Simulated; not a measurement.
# Ba2Pd2, a composed functional: a self-consistent calculation at fixed positions

Program: an electronic-structure code (development build), plane waves with its own PAW datasets. The cell is a known structure type with other elements put in, at an estimated volume. It was generated, and needn't be a real material.

## Input

Lengths are in Å, energies in eV and positions fractional. Keys for the starting density, mixing and convergence are left out.

```yaml
crystal:
  lattice:
    - [3.98157339, 0.0, 0.0]
    - [1.9907867, -5.62173392, 0.0]
    - [0.0, 0.0, -4.84694758]
  atoms:
    - { symbol: Ba, position: [0.14, 0.72, 0.75] }
    - { symbol: Ba, position: [0.86, 0.28, 0.25] }
    - { symbol: Pd, position: [0.415, 0.17, 0.75] }
    - { symbol: Pd, position: [0.585, 0.83, 0.25] }
kpoints:
  mp_grid: { grid: [5, 3, 4], shift: [0.5, 0.0, 0.5] }
magnetization:
  spin_polarized: false
scf:
  occupations: { method: fermi_dirac }
  lower_state_search: "off"
hamiltonian:
  pseudopotentials: { kind: paw }
  xc: { exchange: slater, correlation: lyp }
basis:
  ecutwfc: 420
```

## Result

- Free energy: -25002.6012 eV per cell, -6250.6503 eV per atom (its zero depends on the PAW datasets)
- Energy extrapolated to zero smearing: -25002.5842 eV per cell
- Valence electrons: 56
- k-points at the start of the run: 16
- Spin: not polarised

Electrons near each atom are the smooth valence density's integral over a sphere (radii in Å: Ba 1.40, Pd 1.40). The spheres may overlap, only waves up to 11 Å⁻¹ are summed, and the values aren't ionic charges.

| Atom | Electrons |
|---|---|
| Ba 1 | 7.42 |
| Ba 2 | 7.42 |
| Pd 3 | 17.24 |
| Pd 4 | 17.24 |

Long-wave Fourier components of the smooth valence density, as its integral over the cell times exp(-iG·r), in electrons:

| h k l | d, Å | Re | Im |
|---|---|---|---|
| 0 1 0 | 5.622 | 12.7 | 0.00 |
| 1 1 0 | 3.753 | -17.2 | 0.00 |
| 1 0 0 | 3.753 | -17.2 | 0.00 |
| 0 1 1 | 3.671 | 14.3 | 0.00 |
| 0 1 -1 | 3.671 | -14.3 | 0.00 |
| 1 1 1 | 2.967 | -17.0 | 0.00 |
| 1 1 -1 | 2.967 | 17.0 | 0.00 |
| 1 0 1 | 2.967 | 16.9 | 0.00 |
| 1 0 -1 | 2.967 | -16.9 | 0.00 |
| 0 2 0 | 2.811 | -17.5 | 0.00 |
| 1 -1 0 | 2.729 | -4.20 | 0.00 |
| 1 2 0 | 2.729 | -4.20 | 0.00 |
| 0 2 1 | 2.432 | 17.5 | 0.00 |
| 0 2 -1 | 2.432 | -17.5 | 0.00 |

This state isn't known to be the ground state.
